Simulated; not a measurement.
# O6Ga2In2, a composed functional: a self-consistent calculation at fixed positions

Program: an electronic-structure code (development build), plane waves with its own PAW datasets. The cell is strained, with displaced atoms. It was generated, and needn't be a real material.

## Input

Lengths are in Å, energies in eV and positions fractional. Keys for the starting density, mixing and convergence are left out.

```yaml
crystal:
  lattice:
    - [1.595133, 2.898728, -0.024401]
    - [-1.585627, 2.89324, -0.055842]
    - [0.114353, -0.168504, 11.994158]
  atoms:
    - { symbol: O, position: [0.318384, 0.352175, 0.084289] }
    - { symbol: O, position: [0.66914, 0.676177, 0.585231] }
    - { symbol: O, position: [0.319179, 0.30371, 0.411848] }
    - { symbol: O, position: [0.666898, 0.653344, 0.91301] }
    - { symbol: O, position: [0.99261, 0.015199, 0.25121] }
    - { symbol: O, position: [0.982741, 0.998225, 0.75047] }
    - { symbol: Ga, position: [0.348736, 0.350095, 0.252342] }
    - { symbol: Ga, position: [0.656366, 0.688701, 0.751966] }
    - { symbol: In, position: [0.974184, 0.023031, 0.000348] }
    - { symbol: In, position: [0.017896, 0.989775, 0.500409] }
kpoints:
  mp_grid: { grid: [6, 6, 2], shift: [0.0, 0.0, 0.0] }
magnetization:
  spin_polarized: false
scf:
  occupations: { method: methfessel_paxton, width: 0.0298 }
  lower_state_search: "off"
hamiltonian:
  pseudopotentials: { kind: paw }
  xc: { exchange: r2scan, correlation: pbe }
basis:
  ecutwfc: 500
```

## Result

- Free energy: -22218.6023 eV per cell, -2221.8602 eV per atom (its zero depends on the PAW datasets)
- Energy extrapolated to zero smearing: -22218.6023 eV per cell
- Valence electrons: 88
- k-points at the start of the run: 40
- Spin: not polarised

Electrons near each atom are the smooth valence density's integral over a sphere (radii in Å: O 0.95, Ga 1.40, In 1.40). The spheres may overlap, only waves up to 11 Å⁻¹ are summed, and the values aren't ionic charges.

| Atom | Electrons |
|---|---|
| O 1 | 5.82 |
| O 2 | 5.83 |
| O 3 | 5.82 |
| O 4 | 5.83 |
| O 5 | 5.87 |
| O 6 | 5.86 |
| Ga 7 | 13.20 |
| Ga 8 | 13.13 |
| In 9 | 11.73 |
| In 10 | 11.71 |

Long-wave Fourier components of the smooth valence density, as the integral over the cell of the density times exp(-iG·r), in electrons:

| h k l | d, Å | Re | Im |
|---|---|---|---|
| 0 0 2 | 5.995 | -1.70 | 0.82 |
| 0 0 3 | 3.996 | 0.35 | 0.01 |
| 0 0 4 | 2.997 | 31.7 | -1.66 |
| 1 1 0 | 2.895 | 6.09 | 0.50 |
| 1 1 -1 | 2.832 | -21.0 | 2.38 |
| 1 1 1 | 2.796 | 23.5 | -0.97 |
| 1 0 0 | 2.792 | 5.03 | 0.87 |
| 0 1 0 | 2.783 | 6.00 | -0.02 |
| 0 1 -1 | 2.729 | 21.5 | -2.67 |
| 1 0 1 | 2.721 | -22.3 | 1.84 |
| 1 0 -1 | 2.717 | 22.1 | 2.10 |
| 0 1 1 | 2.693 | -24.3 | 0.57 |
| 1 1 -2 | 2.636 | 7.32 | -1.19 |
| 1 1 2 | 2.579 | 8.88 | -2.41 |

This state isn't known to be the ground state.
